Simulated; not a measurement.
# InLi2Au, PBE: a self-consistent calculation at fixed positions

Program: an electronic-structure code (development build), plane waves with its own PAW datasets. The cell is strained, with displaced atoms. It was generated, and needn't be a real material.

## Input

Lengths are in Å, energies in eV and positions fractional. Keys for the starting density, mixing and convergence are left out.

```yaml
crystal:
  lattice:
    - [-0.009833, 3.152174, 3.156982]
    - [3.378482, -0.156876, 3.304026]
    - [3.299528, 3.220263, -0.077922]
  atoms:
    - { symbol: In, position: [0.98447, 0.978987, 0.005642] }
    - { symbol: Li, position: [0.269236, 0.23551, 0.253433] }
    - { symbol: Au, position: [0.807959, 0.703737, 0.737684] }
    - { symbol: Li, position: [0.575018, 0.454603, 0.499199] }
kpoints:
  mp_grid: { grid: [5, 5, 5], shift: [0.0, 0.0, 0.5] }
magnetization:
  spin_polarized: false
scf:
  occupations: { method: fermi_dirac, width: 0.025 }
  lower_state_search: "off"
hamiltonian:
  pseudopotentials: { kind: paw }
  xc: pbe
basis:
  ecutwfc: 420
```

## Result

- Free energy: -19158.2857 eV per cell, -4789.5714 eV per atom (its zero depends on the PAW datasets)
- Energy extrapolated to zero smearing: -19158.2840 eV per cell
- Valence electrons: 38
- k-points at the start of the run: 63
- Spin: not polarised

Electrons near each atom are the smooth valence density's integral over a sphere (radii in Å: In 1.40, Li 1.40, Au 1.40). The spheres may overlap, only waves up to 11 Å⁻¹ are summed, and the values aren't ionic charges.

| Atom | Electrons |
|---|---|
| In 1 | 11.52 |
| Li 2 | 2.68 |
| Au 3 | 17.85 |
| Li 4 | 2.72 |

Long-wave Fourier components of the smooth valence density, as its integral over the cell times exp(-iG·r), in electrons:

| h k l | d, Å | Re | Im |
|---|---|---|---|
| 0 1 0 | 3.949 | 3.19 | 12.1 |
| 0 0 1 | 3.827 | 5.81 | 11.5 |
| 1 0 0 | 3.718 | 11.6 | 12.6 |
| 1 1 1 | 3.703 | 6.82 | -9.57 |
| 0 1 1 | 3.342 | -3.77 | -3.40 |
| 1 1 0 | 3.263 | -4.65 | 2.47 |
| 1 0 1 | 3.258 | -4.13 | 3.45 |
| 0 1 -1 | 2.389 | 17.9 | 3.54 |
| 1 -1 0 | 2.364 | 15.7 | -7.10 |
| 1 2 1 | 2.358 | 17.3 | 4.69 |
| 1 0 -1 | 2.312 | 16.6 | -3.85 |
| 1 1 2 | 2.304 | 17.4 | 1.21 |
| 2 1 1 | 2.231 | 15.8 | -2.56 |
| 0 2 1 | 2.046 | 7.69 | -3.97 |

This state isn't known to be the ground state.
